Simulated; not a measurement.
# O8Sn4Ca2, a composed functional: a self-consistent calculation at fixed positions

Program: an electronic-structure code (development build), plane waves with its own PAW datasets. The cell is a slab in vacuum. It was generated, and needn't be a real material.

## Input

Lengths are in Å, energies in eV and positions fractional. Keys for the starting density, mixing and convergence are left out.

```yaml
crystal:
  lattice:
    - [7.490427, 0.0, 0.0]
    - [-4.6e-05, -3.982925, 0.0]
    - [0.0, 0.0, 22.1440867]
  atoms:
    - { symbol: O, position: [0.943144, 0.253663, 0.59058865] }
    - { symbol: O, position: [0.841131, 0.750544, 0.51995472] }
    - { symbol: O, position: [0.017105, 0.242201, 0.46167291] }
    - { symbol: O, position: [0.918587, 0.740978, 0.3884783] }
    - { symbol: Sn, position: [0.797374, 0.255163, 0.51400926] }
    - { symbol: Sn, position: [0.971801, 0.751061, 0.59421082] }
    - { symbol: Ca, position: [0.280023, 0.245215, 0.61615035] }
    - { symbol: Ca, position: [0.498677, 0.754859, 0.4957865] }
    - { symbol: O, position: [0.575926, 0.247529, 0.56799133] }
    - { symbol: O, position: [0.195574, 0.751966, 0.5421131] }
    - { symbol: O, position: [0.651118, 0.250074, 0.44195095] }
    - { symbol: O, position: [0.284008, 0.741532, 0.40849638] }
    - { symbol: Sn, position: [0.861363, 0.26195, 0.38384965] }
    - { symbol: Sn, position: [0.07587, 0.74718, 0.46484254] }
kpoints:
  mp_grid: { grid: [3, 5, 1], shift: [0.0, 0.0, 0.0] }
magnetization:
  spin_polarized: false
scf:
  occupations: { method: fermi_dirac }
  lower_state_search: "off"
hamiltonian:
  pseudopotentials: { kind: paw }
  xc: { exchange: r2scan, correlation: pbe }
efield:
  axis: 3
  dipole_correction: true
  amplitude: 0.238
basis:
  ecutwfc: 500
```

## Result

- Free energy: -32343.9381 eV per cell, -2310.2813 eV per atom (its zero depends on the PAW datasets)
- Energy extrapolated to zero smearing: -32343.8855 eV per cell
- Valence electrons: 124
- k-points at the start of the run: 8
- Spin: not polarised

Electrons near each atom are the smooth valence density's integral over a sphere (radii in Å: O 0.95, Sn 1.40, Ca 1.40). The spheres may overlap, only waves up to 11 Å⁻¹ are summed, and the values aren't ionic charges.

| Atom | Electrons |
|---|---|
| O 1 | 5.91 |
| O 2 | 6.03 |
| O 3 | 5.96 |
| O 4 | 5.82 |
| Sn 5 | 13.25 |
| Sn 6 | 13.02 |
| Ca 7 | 8.32 |
| Ca 8 | 8.41 |
| O 9 | 5.67 |
| O 10 | 5.85 |
| O 11 | 5.80 |
| O 12 | 5.59 |
| Sn 13 | 12.63 |
| Sn 14 | 13.05 |

Long-wave Fourier components of the smooth valence density, as its integral over the cell times exp(-iG·r), in electrons:

| h k l | d, Å | Re | Im |
|---|---|---|---|
| 0 0 1 | 22.144 | -109 | 0.15 |
| 0 0 2 | 11.072 | 71.9 | -0.78 |
| 1 0 0 | 7.490 | 36.0 | 14.4 |
| 0 0 3 | 7.381 | -28.7 | 1.87 |
| 1 0 1 | 7.096 | -23.2 | -15.7 |
| 1 0 -1 | 7.096 | -37.3 | -11.0 |
| 1 0 2 | 6.204 | 7.08 | 13.5 |
| 1 0 -2 | 6.204 | 24.6 | 7.54 |
| 0 0 4 | 5.536 | -3.70 | -2.73 |
| 1 0 3 | 5.258 | 3.74 | -9.16 |
| 1 0 -3 | 5.258 | -3.03 | -5.64 |
| 1 0 4 | 4.452 | -5.43 | 5.17 |
| 1 0 -4 | 4.452 | -17.3 | 5.27 |
| 0 0 5 | 4.429 | 16.8 | 2.32 |

This state isn't known to be the ground state.
